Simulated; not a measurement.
# N2Os2O2C2, LDA: a self-consistent calculation at fixed positions

Program: an electronic-structure code (development build), plane waves with its own PAW datasets. The cell is a known structure type with other elements put in, at an estimated volume. It was generated, and needn't be a real material.

## Input

Lengths are in Å, energies in eV and positions fractional. Keys for the starting density, mixing and convergence are left out.

```yaml
crystal:
  lattice:
    - [5.19567823, 0.0, 0.0]
    - [0.0, 6.04912577, 0.0]
    - [0.0, 0.0, 3.24290806]
  atoms:
    - { symbol: "N", position: [0.7865, 0.25, 0.2211] }
    - { symbol: "N", position: [0.2135, 0.75, 0.7789] }
    - { symbol: Os, position: [0.0, 0.0, 0.0], spin: 2, spin_axis: [-0.15797, -0.17871, -0.97114] }
    - { symbol: Os, position: [0.0, 0.5, 0.0], spin: 2, spin_axis: [0.06439, 0.22448, 0.97235] }
    - { symbol: O, position: [0.3772, 0.25, 0.4415] }
    - { symbol: O, position: [0.6228, 0.75, 0.5585] }
    - { symbol: C, position: [0.5792, 0.25, 0.3259] }
    - { symbol: C, position: [0.4208, 0.75, 0.6741] }
kpoints:
  mp_grid: { grid: [4, 3, 6], shift: [0.0, 0.5, 0.5] }
magnetization:
  noncollinear: true
  spin_orbit: false
scf:
  occupations: { method: gaussian, width: 0.2307 }
hamiltonian:
  pseudopotentials: { kind: paw }
  xc: lda
basis:
  ecutwfc: 420
```

## Result

- Free energy: -24567.7862 eV per cell, -3070.9733 eV per atom (its zero depends on the PAW datasets)
- Energy extrapolated to zero smearing: -24567.6848 eV per cell
- Valence electrons: 62
- k-points at the start of the run: 24
- Spin: spinor wavefunctions
- Total spin moment of the cell: about (0.0, 0.0, 0.0) μB

Electrons near each atom are the smooth valence density's integral over a sphere (radii in Å: N 1.02, Os 1.40, O 0.95, C 1.06). The spheres may overlap, only waves up to 11 Å⁻¹ are summed, and the values aren't ionic charges. The spin moments are the program's own, under a smooth weight round each atom that overlaps its neighbours', so an atom can show some of a neighbour's spin and they needn't add up to the total.

| Atom | Electrons | Spin moment (x, y, z), μB |
|---|---|---|
| N 1 | 5.73 | 0.00, 0.00, 0.00 |
| N 2 | 5.73 | 0.00, 0.00, 0.00 |
| Os 3 | 14.71 | -0.10, -0.16, -0.77 |
| Os 4 | 14.71 | 0.08, 0.17, 0.77 |
| O 5 | 6.09 | 0.00, 0.00, 0.00 |
| O 6 | 6.09 | 0.00, 0.00, 0.00 |
| C 7 | 6.27 | 0.00, 0.00, 0.00 |
| C 8 | 6.27 | 0.00, 0.00, 0.00 |

Long-wave Fourier components of the smooth valence density, as its integral over the cell times exp(-iG·r), in electrons:

| h k l | d, Å | Re | Im |
|---|---|---|---|
| 1 0 0 | 5.196 | 14.8 | 0.00 |
| 1 1 0 | 3.941 | 3.26 | 0.00 |
| 1 -1 0 | 3.941 | -3.26 | 0.00 |
| 0 0 1 | 3.243 | 10.0 | 0.00 |
| 0 2 0 | 3.025 | -1.68 | 0.00 |
| 0 1 1 | 2.858 | -12.9 | 0.00 |
| 0 1 -1 | 2.858 | 12.9 | 0.00 |
| 1 0 1 | 2.751 | 29.4 | 0.00 |
| 1 0 -1 | 2.751 | 18.0 | 0.00 |
| 1 2 0 | 2.614 | 23.2 | 0.00 |
| 1 -2 0 | 2.614 | 23.2 | 0.00 |
| 2 0 0 | 2.598 | 11.9 | 0.00 |
| 1 1 1 | 2.504 | 8.65 | 0.00 |
| 1 1 -1 | 2.504 | 1.75 | 0.00 |

A later search on this cell and these settings reached a state 1.1 meV per atom lower, so the state above isn't the ground state.
